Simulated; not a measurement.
# F4P2N2, PBEsol: a self-consistent calculation at fixed positions

Program: an electronic-structure code (development build), plane waves with its own PAW datasets. The cell matches entry 4344111 of the Crystallography Open Database, at 1.027 times its volume per atom.

## Input

Lengths are in Å, energies in eV and positions fractional. Keys for the starting density, mixing and convergence are left out.

```yaml
crystal:
  lattice:
    - [4.38433, 2.714349, 0.0]
    - [4.38433, -2.714349, 0.0]
    - [0.0, 0.0, -4.903992]
  atoms:
    - { symbol: F, position: [0.424, 0.826, 0.932] }
    - { symbol: F, position: [0.576, 0.174, 0.432] }
    - { symbol: F, position: [0.174, 0.576, 0.932] }
    - { symbol: F, position: [0.826, 0.424, 0.432] }
    - { symbol: P, position: [0.129, 0.871, 0.0] }
    - { symbol: P, position: [0.871, 0.129, 0.5] }
    - { symbol: "N", position: [0.915, 0.085, 0.797] }
    - { symbol: "N", position: [0.085, 0.915, 0.297] }
kpoints:
  mp_grid: { grid: [4, 4, 4], shift: [0.0, 0.0, 0.0] }
magnetization:
  spin_polarized: false
scf:
  occupations: { method: fermi_dirac }
  lower_state_search: "off"
hamiltonian:
  pseudopotentials: { kind: paw }
  xc: pbesol
basis:
  ecutwfc: 420
```

## Result

- Free energy: -5441.0679 eV per cell, -680.1335 eV per atom (its zero depends on the PAW datasets)
- Energy extrapolated to zero smearing: -5441.0679 eV per cell
- Valence electrons: 48
- k-points at the start of the run: 21
- Spin: not polarised

Electrons near each atom are the smooth valence density's integral over a sphere (radii in Å: F 0.96, P 1.39, N 1.02). The spheres may overlap, only waves up to 11 Å⁻¹ are summed, and the values aren't ionic charges.

| Atom | Electrons |
|---|---|
| F 1 | 6.91 |
| F 2 | 6.91 |
| F 3 | 6.91 |
| F 4 | 6.91 |
| P 5 | 10.92 |
| P 6 | 10.92 |
| N 7 | 5.63 |
| N 8 | 5.63 |

Long-wave Fourier components of the smooth valence density, as its integral over the cell times exp(-iG·r), in electrons:

| h k l | d, Å | Re | Im |
|---|---|---|---|
| 0 1 0 | 4.616 | 6.19 | 0.00 |
| 1 0 0 | 4.616 | 6.19 | 0.00 |
| 1 1 0 | 4.384 | 14.2 | 0.00 |
| 0 1 1 | 3.361 | -2.59 | 15.5 |
| 0 1 -1 | 3.361 | 2.59 | 15.5 |
| 1 0 1 | 3.361 | 2.59 | -15.5 |
| 1 0 -1 | 3.361 | -2.59 | -15.5 |
| 1 -1 0 | 2.714 | -13.7 | 0.00 |
| 1 2 0 | 2.574 | 11.1 | 0.00 |
| 2 1 0 | 2.574 | 11.1 | 0.00 |
| 0 0 2 | 2.452 | 9.32 | 17.7 |
| 1 -1 1 | 2.375 | -9.17 | 9.55 |
| 1 -1 -1 | 2.375 | 9.17 | 9.55 |
| 0 2 0 | 2.308 | 2.72 | 0.00 |

This state isn't known to be the ground state.
